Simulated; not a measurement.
# F6Lu2Y, PBE: a self-consistent calculation at fixed positions

Program: an electronic-structure code (development build), plane waves with its own PAW datasets. The cell is a known structure type with other elements put in, at an estimated volume. It was generated, and needn't be a real material.

## Input

Lengths are in Å, energies in eV and positions fractional. Keys for the starting density, mixing and convergence are left out.

```yaml
crystal:
  lattice:
    - [3.150552, 5.456913, 0.0]
    - [-3.150552, 5.456913, 0.0]
    - [0.0, 0.0, 3.523099]
  atoms:
    - { symbol: F, position: [0.22, 0.78, 0.5] }
    - { symbol: F, position: [0.78, 0.0, 0.5] }
    - { symbol: F, position: [0.0, 0.22, 0.5] }
    - { symbol: Lu, position: [0.3333, 0.3334, 0.5] }
    - { symbol: Lu, position: [0.6667, 0.6666, 0.5] }
    - { symbol: F, position: [0.64, 0.36, 0.0] }
    - { symbol: F, position: [0.36, 0.0, 0.0] }
    - { symbol: F, position: [0.0, 0.64, 0.0] }
    - { symbol: "Y", position: [0.0, 0.0, 0.0] }
kpoints:
  mp_grid: { grid: [4, 4, 5], shift: [0.0, 0.0, 0.5] }
magnetization:
  spin_polarized: false
scf:
  occupations: { method: cold, width: 0.0666 }
  lower_state_search: "off"
hamiltonian:
  pseudopotentials: { kind: paw }
  xc: pbe
basis:
  ecutwfc: 420
```

## Result

- Free energy: -38173.3949 eV per cell, -4241.4883 eV per atom (its zero depends on the PAW datasets)
- Energy extrapolated to zero smearing: -38173.3925 eV per cell
- Valence electrons: 103
- k-points at the start of the run: 21
- Spin: not polarised

Electrons near each atom are the smooth valence density's integral over a sphere (radii in Å: F 0.96, Lu 1.40, Y 1.40). The spheres may overlap, only waves up to 11 Å⁻¹ are summed, and the values aren't ionic charges.

| Atom | Electrons |
|---|---|
| F 1 | 6.77 |
| F 2 | 6.77 |
| F 3 | 6.77 |
| Lu 4 | 22.74 |
| Lu 5 | 22.74 |
| F 6 | 6.70 |
| F 7 | 6.70 |
| F 8 | 6.70 |
| Y 9 | 9.07 |

Long-wave Fourier components of the smooth valence density, as its integral over the cell times exp(-iG·r), in electrons:

| h k l | d, Å | Re | Im |
|---|---|---|---|
| 0 1 0 | 5.457 | -6.30 | 0.00 |
| 1 1 0 | 5.457 | -6.27 | 0.00 |
| 1 0 0 | 5.457 | -6.27 | 0.00 |
| 0 0 1 | 3.523 | -30.8 | 0.00 |
| 1 2 0 | 3.151 | 29.8 | -5.26 |
| 1 -1 0 | 3.151 | 29.8 | -5.26 |
| 2 1 0 | 3.151 | 29.8 | 5.26 |
| 0 1 1 | 2.960 | 13.1 | 0.00 |
| 0 1 -1 | 2.960 | 13.1 | 0.00 |
| 1 0 1 | 2.960 | 13.1 | 0.00 |
| 1 0 -1 | 2.960 | 13.1 | 0.00 |
| 1 1 1 | 2.960 | 13.1 | 0.00 |
| 1 1 -1 | 2.960 | 13.1 | 0.00 |
| 0 2 0 | 2.728 | -12.8 | 0.00 |

This state isn't known to be the ground state.
